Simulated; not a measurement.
# Cd2F, a composed functional: a self-consistent calculation at fixed positions

Program: an electronic-structure code (development build), plane waves with its own PAW datasets. The cell is a crystal's, with a point defect. It was generated, and needn't be a real material.

## Input

Lengths are in Å, energies in eV and positions fractional. Keys for the starting density, mixing and convergence are left out.

```yaml
crystal:
  lattice:
    - [3.83863, 0.000236, -0.002869]
    - [-1.91911, 3.326488, 0.001129]
    - [-0.004684, -0.000576, 6.271509]
  atoms:
    - { symbol: Cd, position: [0.337197, 0.654136, 0.99946] }
    - { symbol: Cd, position: [0.657839, 0.321706, 0.500463] }
    - { symbol: F, position: [0.352422, 0.670635, 0.390028] }
kpoints:
  mp_grid: { grid: [5, 5, 3], shift: [0.0, 0.0, 0.5] }
magnetization:
  spin_polarized: false
scf:
  occupations: { method: fermi_dirac }
  lower_state_search: "off"
hamiltonian:
  pseudopotentials: { kind: paw }
  xc:
    exchange: { pbe: { weight: 1.0, kappa: 1.125, mu: 0.1874 } }
    correlation: pbe
basis:
  ecutwfc: 420
```

## Result

- Free energy: -17269.4719 eV per cell, -5756.4906 eV per atom (its zero depends on the PAW datasets)
- Energy extrapolated to zero smearing: -17269.4512 eV per cell
- Valence electrons: 47
- k-points at the start of the run: 38
- Spin: not polarised

Electrons near each atom are the smooth valence density's integral over a sphere (radii in Å: Cd 1.40, F 0.96). The spheres may overlap, only waves up to 11 Å⁻¹ are summed, and the values aren't ionic charges.

| Atom | Electrons |
|---|---|
| Cd 1 | 18.54 |
| Cd 2 | 18.53 |
| F 3 | 6.66 |

Long-wave Fourier components of the smooth valence density, as its integral over the cell times exp(-iG·r), in electrons:

| h k l | d, Å | Re | Im |
|---|---|---|---|
| 0 0 1 | 6.271 | -5.05 | -4.04 |
| 0 1 0 | 3.327 | -17.1 | 3.98 |
| 1 0 0 | 3.325 | -18.7 | -4.85 |
| 1 -1 0 | 3.325 | -15.6 | 6.05 |
| 0 0 2 | 3.136 | 28.7 | 5.52 |
| 1 0 -1 | 2.939 | 5.59 | -21.1 |
| 0 1 -1 | 2.939 | -2.78 | 17.6 |
| 1 -1 -1 | 2.939 | 0.02 | 18.3 |
| 0 1 1 | 2.939 | 3.27 | 20.8 |
| 1 0 1 | 2.936 | 0.09 | -17.1 |
| 1 -1 1 | 2.936 | 6.27 | 21.0 |
| 1 0 -2 | 2.283 | -15.7 | 1.85 |
| 1 -1 -2 | 2.283 | -6.16 | 3.18 |
| 0 1 -2 | 2.282 | -7.19 | 2.02 |

This state isn't known to be the ground state.
